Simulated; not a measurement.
# Au3Lu3Ce3, r2SCAN: a self-consistent calculation at fixed positions

Program: an electronic-structure code (development build), plane waves with its own PAW datasets. The cell is a known structure type with other elements put in, at an estimated volume. It was generated, and needn't be a real material.

## Input

Lengths are in Å, energies in eV and positions fractional. Keys for the starting density, mixing and convergence are left out.

```yaml
crystal:
  lattice:
    - [7.571898, 0.0, 0.0]
    - [-3.785949, 6.557457, 0.0]
    - [0.0, 0.0, 4.228386]
  atoms:
    - { symbol: Au, position: [0.0, 0.0, 0.5] }
    - { symbol: Lu, position: [0.245, 0.0, 0.0] }
    - { symbol: Lu, position: [0.755, 0.755, 0.0] }
    - { symbol: Lu, position: [0.0, 0.245, 0.0] }
    - { symbol: Au, position: [0.3333, 0.6667, 0.0] }
    - { symbol: Au, position: [0.6667, 0.3333, 0.0] }
    - { symbol: Ce, position: [0.585, 0.0, 0.5] }
    - { symbol: Ce, position: [0.415, 0.415, 0.5] }
    - { symbol: Ce, position: [0.0, 0.585, 0.5] }
kpoints:
  mp_grid: { grid: [3, 3, 4], shift: [0.0, 0.0, 0.5] }
magnetization:
  spin_polarized: false
scf:
  occupations: { method: cold, width: 0.0255 }
  lower_state_search: standard
hamiltonian:
  pseudopotentials: { kind: paw }
  xc: r2scan
basis:
  ecutwfc: 500
```

## Result

- Free energy: -103493.7874 eV per cell, -11499.3097 eV per atom (its zero depends on the PAW datasets)
- Energy extrapolated to zero smearing: -103493.7860 eV per cell
- Valence electrons: 168
- k-points at the start of the run: 8
- Spin: not polarised

Electrons near each atom are the smooth valence density's integral over a sphere (radii in Å: Au 1.40, Lu 1.40, Ce 1.40). The spheres may overlap, only waves up to 11 Å⁻¹ are summed, and the values aren't ionic charges.

| Atom | Electrons |
|---|---|
| Au 1 | 18.23 |
| Lu 2 | 23.07 |
| Lu 3 | 23.07 |
| Lu 4 | 23.07 |
| Au 5 | 18.09 |
| Au 6 | 18.09 |
| Ce 7 | 9.38 |
| Ce 8 | 9.38 |
| Ce 9 | 9.38 |

Long-wave Fourier components of the smooth valence density, as its integral over the cell times exp(-iG·r), in electrons:

| h k l | d, Å | Re | Im |
|---|---|---|---|
| 1 0 0 | 6.558 | 17.2 | 0.00 |
| 0 1 0 | 6.558 | 17.2 | 0.00 |
| 1 -1 0 | 6.558 | 17.2 | 0.00 |
| 0 0 1 | 4.228 | 54.1 | 0.00 |
| 1 1 0 | 3.786 | 15.9 | -25.4 |
| 2 -1 0 | 3.786 | 15.9 | 25.4 |
| 1 -2 0 | 3.786 | 15.9 | -25.4 |
| 0 1 1 | 3.554 | -2.56 | 0.00 |
| 0 1 -1 | 3.554 | -2.56 | 0.00 |
| 1 0 1 | 3.554 | -2.56 | 0.00 |
| 1 0 -1 | 3.554 | -2.56 | 0.00 |
| 1 -1 1 | 3.554 | -2.58 | 0.00 |
| 1 -1 -1 | 3.554 | -2.58 | 0.00 |
| 2 0 0 | 3.279 | -7.74 | 0.00 |

This state isn't known to be the ground state.
